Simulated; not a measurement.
# B2Fe2Ho, PBE: a self-consistent calculation at fixed positions

Program: an electronic-structure code (development build), plane waves with its own PAW datasets. The cell is strained, with displaced atoms. It was generated, and needn't be a real material.

## Input

Lengths are in Å, energies in eV and positions fractional. Keys for the starting density, mixing and convergence are left out.

```yaml
crystal:
  lattice:
    - [0.017407, 3.613869, 0.007316]
    - [3.629466, 0.017407, 0.01178]
    - [1.807697, 1.805863, -4.818494]
  atoms:
    - { symbol: B, position: [0.382714, 0.364922, 0.252944] }
    - { symbol: B, position: [0.623652, 0.644657, 0.752475] }
    - { symbol: Fe, position: [0.732577, 0.26596, 0.51204] }
    - { symbol: Fe, position: [0.255171, 0.755808, 0.482786] }
    - { symbol: Ho, position: [0.009369, 0.02181, 0.999587] }
kpoints:
  mp_grid: { grid: [5, 5, 4], shift: [0.0, 0.5, 0.0] }
magnetization:
  spin_polarized: false
scf:
  occupations: { method: fermi_dirac }
  lower_state_search: "off"
hamiltonian:
  pseudopotentials: { kind: paw }
  xc: pbe
basis:
  ecutwfc: 420
```

## Result

- Free energy: -20590.8835 eV per cell, -4118.1767 eV per atom (its zero depends on the PAW datasets)
- Energy extrapolated to zero smearing: -20590.4855 eV per cell
- Valence electrons: 59
- k-points at the start of the run: 51
- Spin: not polarised

Electrons near each atom are the smooth valence density's integral over a sphere (radii in Å: B 1.15, Fe 1.40, Ho 1.40). The spheres may overlap, only waves up to 11 Å⁻¹ are summed, and the values aren't ionic charges.

| Atom | Electrons |
|---|---|
| B 1 | 2.78 |
| B 2 | 2.73 |
| Fe 3 | 16.10 |
| Fe 4 | 16.11 |
| Ho 5 | 19.02 |

Long-wave Fourier components of the smooth valence density, as its integral over the cell times exp(-iG·r), in electrons:

| h k l | d, Å | Re | Im |
|---|---|---|---|
| 0 0 1 | 4.828 | -10.5 | -0.41 |
| 0 1 0 | 3.405 | 11.7 | -1.91 |
| 0 1 1 | 3.390 | 15.1 | -2.01 |
| 1 0 0 | 3.389 | 10.5 | -0.89 |
| 1 0 1 | 3.380 | 11.9 | -0.77 |
| 1 1 1 | 2.573 | -6.81 | -2.18 |
| 1 -1 0 | 2.549 | -6.43 | -1.25 |
| 0 1 -1 | 2.416 | 11.5 | -1.51 |
| 0 0 2 | 2.414 | 28.9 | 0.76 |
| 1 0 -1 | 2.408 | 15.8 | -0.64 |
| 0 1 2 | 2.400 | 8.17 | -1.41 |
| 1 0 2 | 2.399 | 14.8 | -0.52 |
| 1 1 0 | 2.278 | 29.2 | -2.64 |
| 1 1 2 | 2.264 | 29.1 | -1.99 |

This state isn't known to be the ground state.
